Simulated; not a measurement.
# Cu2F4, PBE +U: a self-consistent calculation at fixed positions

Program: an electronic-structure code (development build), plane waves with its own PAW datasets. The cell is a known structure type with other elements put in, at an estimated volume. It was generated, and needn't be a real material.

## Input

Lengths are in Å, energies in eV and positions fractional. Keys for the starting density, mixing and convergence are left out.

```yaml
crystal:
  lattice:
    - [4.79826969, 0.0, 0.0]
    - [0.0, 4.79826969, 0.0]
    - [0.0, 0.0, 3.15415063]
  atoms:
    - { symbol: Cu, position: [0.0, 0.0, 0.0], spin: 1.0 }
    - { symbol: Cu, position: [0.5, 0.5, 0.5], spin: 1.0 }
    - { symbol: F, position: [0.304, 0.304, 0.0] }
    - { symbol: F, position: [0.696, 0.696, 0.0] }
    - { symbol: F, position: [0.804, 0.196, 0.5] }
    - { symbol: F, position: [0.196, 0.804, 0.5] }
kpoints:
  mp_grid: { grid: [4, 4, 6], shift: [0.5, 0.5, 0.5] }
magnetization:
  spin_polarized: true
scf:
  occupations: { method: gaussian, width: 0.0251 }
hamiltonian:
  pseudopotentials: { kind: paw }
  xc: pbe
  hubbard:
    projectors: all-electron-ortho-atomic
    sites: [{ species: Cu, l: d, u_eff: 2.17 }]
basis:
  ecutwfc: 420
```

## Result

- Free energy: -16480.6260 eV per cell, -2746.7710 eV per atom (its zero depends on the PAW datasets)
- Energy extrapolated to zero smearing: -16480.6255 eV per cell
- Valence electrons: 66
- k-points at the start of the run: 9
- Spin: collinear
- Total spin moment of the cell: about 2.0 μB

Electrons near each atom are the smooth valence density's integral over a sphere (radii in Å: Cu 1.40, F 0.96). The spheres may overlap, only waves up to 11 Å⁻¹ are summed, and the values aren't ionic charges. The spin moments are the program's own, from other spheres that don't overlap.

| Atom | Electrons | Spin moment, μB |
|---|---|---|
| Cu 1 | 18.46 | 0.73 |
| Cu 2 | 18.46 | 0.73 |
| F 3 | 6.70 | 0.13 |
| F 4 | 6.70 | 0.13 |
| F 5 | 6.70 | 0.13 |
| F 6 | 6.70 | 0.13 |

Long-wave Fourier components of the smooth valence density, as its integral over the cell times exp(-iG·r), in electrons:

| h k l | d, Å | Re | Im |
|---|---|---|---|
| 1 1 0 | 3.393 | 32.7 | 0.00 |
| 1 -1 0 | 3.393 | 32.7 | 0.00 |
| 0 1 1 | 2.636 | 20.4 | 0.00 |
| 0 1 -1 | 2.636 | 20.4 | 0.00 |
| 1 0 1 | 2.636 | 20.4 | 0.00 |
| 1 0 -1 | 2.636 | 20.4 | 0.00 |
| 0 2 0 | 2.399 | 11.1 | 0.00 |
| 2 0 0 | 2.399 | 11.1 | 0.00 |
| 1 1 1 | 2.310 | -16.3 | 0.00 |
| 1 1 -1 | 2.310 | -16.3 | 0.00 |
| 1 -1 1 | 2.310 | 16.3 | 0.00 |
| 1 -1 -1 | 2.310 | 16.3 | 0.00 |
| 1 2 0 | 2.146 | 10.0 | 0.00 |
| 1 -2 0 | 2.146 | -10.0 | 0.00 |

This state isn't known to be the ground state.
